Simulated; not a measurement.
# I5B2Sr2N, r2SCAN: a self-consistent calculation at fixed positions

Program: an electronic-structure code (development build), plane waves with its own PAW datasets. The cell is a stack of two films. It was generated, and needn't be a real material.

## Input

Lengths are in Å, energies in eV and positions fractional. Keys for the starting density, mixing and convergence are left out.

```yaml
crystal:
  lattice:
    - [8.17416, 0.003335, -0.029123]
    - [-0.487003, -4.105805, -0.00528]
    - [-0.031358, 0.015063, 8.852807]
  atoms:
    - { symbol: I, position: [0.621285, 0.309496, 0.417869] }
    - { symbol: I, position: [0.225503, 0.833661, 0.120742] }
    - { symbol: B, position: [0.435179, 0.81914, 0.432626] }
    - { symbol: B, position: [0.425526, 0.346024, 0.149847] }
    - { symbol: I, position: [0.139081, 0.275208, 0.423046] }
    - { symbol: I, position: [0.720562, 0.832305, 0.149081] }
    - { symbol: I, position: [0.815, 0.453833, 0.837097] }
    - { symbol: Sr, position: [0.458589, 0.825924, 0.908119] }
    - { symbol: Sr, position: [0.125311, 0.138833, 0.757243] }
    - { symbol: "N", position: [0.338411, 0.729534, 0.669028] }
kpoints:
  mp_grid: { grid: [3, 5, 2], shift: [0.5, 0.0, 0.0] }
magnetization:
  spin_polarized: false
scf:
  occupations: { method: cold, width: 0.0571 }
  lower_state_search: "off"
hamiltonian:
  pseudopotentials: { kind: paw }
  xc: r2scan
basis:
  ecutwfc: 500
```

## Result

- Free energy: -45442.8700 eV per cell, -4544.2870 eV per atom (its zero depends on the PAW datasets)
- Energy extrapolated to zero smearing: -45442.8699 eV per cell
- Valence electrons: 116
- k-points at the start of the run: 16
- Spin: not polarised

Electrons near each atom are the smooth valence density's integral over a sphere (radii in Å: I 1.40, B 1.15, Sr 1.40, N 1.02). The spheres may overlap, only waves up to 11 Å⁻¹ are summed, and the values aren't ionic charges.

| Atom | Electrons |
|---|---|
| I 1 | 14.99 |
| I 2 | 15.18 |
| B 3 | 2.05 |
| B 4 | 2.11 |
| I 5 | 15.10 |
| I 6 | 15.13 |
| I 7 | 15.16 |
| Sr 8 | 8.26 |
| Sr 9 | 8.04 |
| N 10 | 4.48 |

Long-wave Fourier components of the smooth valence density, as its integral over the cell times exp(-iG·r), in electrons:

| h k l | d, Å | Re | Im |
|---|---|---|---|
| 0 0 1 | 8.853 | 5.84 | -10.7 |
| 1 0 0 | 8.117 | -5.05 | -1.54 |
| 1 0 -1 | 6.005 | 0.93 | -1.50 |
| 1 0 1 | 5.960 | -1.55 | 14.8 |
| 0 0 2 | 4.426 | -0.54 | 10.4 |
| 0 1 0 | 4.106 | -0.10 | -0.69 |
| 2 0 0 | 4.058 | -27.9 | -20.4 |
| 1 0 -2 | 3.898 | 3.92 | -6.31 |
| 1 0 2 | 3.874 | -18.8 | -4.28 |
| 1 -1 0 | 3.852 | -5.69 | -3.20 |
| 0 1 -1 | 3.729 | 3.76 | 42.4 |
| 0 1 1 | 3.720 | 13.8 | 21.5 |
| 2 0 -1 | 3.700 | 9.07 | 9.93 |
| 2 0 1 | 3.679 | -34.9 | 30.1 |

This state isn't known to be the ground state.
